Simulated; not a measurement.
# YbPt3, PBE: a self-consistent calculation at fixed positions

Program: an electronic-structure code (development build), plane waves with its own PAW datasets. The cell is a known structure type with other elements put in, at an estimated volume. It was generated, and needn't be a real material.

## Input

Lengths are in Å, energies in eV and positions fractional. Keys for the starting density, mixing and convergence are left out.

```yaml
crystal:
  lattice:
    - [4.030784, 0.0, 0.0]
    - [0.0, 4.030784, 0.0]
    - [0.0, 0.0, 4.030784]
  atoms:
    - { symbol: Yb, position: [0.0, 0.0, 0.0] }
    - { symbol: Pt, position: [0.0, 0.5, 0.5] }
    - { symbol: Pt, position: [0.5, 0.0, 0.5] }
    - { symbol: Pt, position: [0.5, 0.5, 0.0] }
kpoints:
  mp_grid: { grid: [5, 5, 5], shift: [0.5, 0.5, 0.5] }
magnetization:
  spin_polarized: false
scf:
  occupations: { method: fermi_dirac }
  lower_state_search: "off"
hamiltonian:
  pseudopotentials: { kind: paw }
  xc: pbe
basis:
  ecutwfc: 420
```

## Result

- Free energy: -51367.0084 eV per cell, -12841.7521 eV per atom (its zero depends on the PAW datasets)
- Energy extrapolated to zero smearing: -51366.8558 eV per cell
- Valence electrons: 78
- k-points at the start of the run: 10
- Spin: not polarised

Electrons near each atom are the smooth valence density's integral over a sphere (radii in Å: Yb 1.40, Pt 1.40). The spheres may overlap, only waves up to 11 Å⁻¹ are summed, and the values aren't ionic charges.

| Atom | Electrons |
|---|---|
| Yb 1 | 22.39 |
| Pt 2 | 17.07 |
| Pt 3 | 17.07 |
| Pt 4 | 17.07 |

Long-wave Fourier components of the smooth valence density, as its integral over the cell times exp(-iG·r), in electrons:

| h k l | d, Å | Re | Im |
|---|---|---|---|
| 0 0 1 | 4.031 | 5.58 | 0.00 |
| 0 1 0 | 4.031 | 5.58 | 0.00 |
| 1 0 0 | 4.031 | 5.58 | 0.00 |
| 0 1 1 | 2.850 | 5.56 | 0.00 |
| 0 1 -1 | 2.850 | 5.56 | 0.00 |
| 1 0 1 | 2.850 | 5.56 | 0.00 |
| 1 0 -1 | 2.850 | 5.56 | 0.00 |
| 1 1 0 | 2.850 | 5.56 | 0.00 |
| 1 -1 0 | 2.850 | 5.56 | 0.00 |
| 1 1 1 | 2.327 | 37.8 | 0.00 |
| 1 1 -1 | 2.327 | 37.8 | 0.00 |
| 1 -1 1 | 2.327 | 37.8 | 0.00 |
| 1 -1 -1 | 2.327 | 37.8 | 0.00 |
| 0 0 2 | 2.015 | 31.3 | 0.00 |

This state isn't known to be the ground state.
